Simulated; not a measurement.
# Ni5Th, PBE: a self-consistent calculation at fixed positions

Program: an electronic-structure code (development build), plane waves with its own PAW datasets. The cell is strained, with displaced atoms. It was generated, and needn't be a real material.

## Input

Lengths are in Å, energies in eV and positions fractional. Keys for the starting density, mixing and convergence are left out.

```yaml
crystal:
  lattice:
    - [4.903584, -0.021102, -0.087541]
    - [-2.470067, 4.302518, 0.04755]
    - [-0.070632, 0.003521, 4.008896]
  atoms:
    - { symbol: Ni, position: [0.340178, 0.67219, 0.97601] }
    - { symbol: Ni, position: [0.658045, 0.330596, 0.0064] }
    - { symbol: Th, position: [0.034342, 0.023812, 0.025657] }
    - { symbol: Ni, position: [0.490477, 0.002574, 0.49955] }
    - { symbol: Ni, position: [0.535024, 0.528252, 0.528193] }
    - { symbol: Ni, position: [0.002883, 0.514927, 0.516921] }
kpoints:
  mp_grid: { grid: [4, 4, 5], shift: [0.0, 0.5, 0.5] }
magnetization:
  spin_polarized: false
scf:
  occupations: { method: fermi_dirac }
  lower_state_search: "off"
hamiltonian:
  pseudopotentials: { kind: paw }
  xc: pbe
basis:
  ecutwfc: 420
```

## Result

- Free energy: -42434.4802 eV per cell, -7072.4134 eV per atom (its zero depends on the PAW datasets)
- Energy extrapolated to zero smearing: -42434.3625 eV per cell
- Valence electrons: 102
- k-points at the start of the run: 40
- Spin: not polarised

Electrons near each atom are the smooth valence density's integral over a sphere (radii in Å: Ni 1.38, Th 1.40). The spheres may overlap, only waves up to 11 Å⁻¹ are summed, and the values aren't ionic charges.

| Atom | Electrons |
|---|---|
| Ni 1 | 17.98 |
| Ni 2 | 18.00 |
| Th 3 | 8.64 |
| Ni 4 | 17.96 |
| Ni 5 | 17.95 |
| Ni 6 | 17.97 |

Long-wave Fourier components of the smooth valence density, as the integral over the cell of the density times exp(-iG·r), in electrons:

| h k l | d, Å | Re | Im |
|---|---|---|---|
| 0 1 0 | 4.292 | -23.6 | 3.09 |
| 1 -1 0 | 4.272 | -23.8 | -3.69 |
| 1 0 0 | 4.241 | -25.5 | 0.65 |
| 0 0 1 | 4.007 | -8.99 | 4.95 |
| 1 -1 -1 | 2.970 | 6.49 | 2.41 |
| 1 0 -1 | 2.957 | 0.51 | -0.39 |
| 0 1 1 | 2.931 | 0.79 | -9.03 |
| 0 1 -1 | 2.927 | 6.60 | 1.13 |
| 1 -1 1 | 2.877 | 2.07 | 1.72 |
| 1 0 1 | 2.870 | 3.39 | -4.71 |
| 1 -2 0 | 2.480 | 14.5 | 0.04 |
| 1 1 0 | 2.462 | 13.3 | -4.76 |
| 2 -1 0 | 2.451 | 14.5 | 3.97 |
| 0 2 0 | 2.146 | 21.5 | -6.46 |

This state isn't known to be the ground state. Spin polarisation was switched off, and a magnetic state may lie much lower.
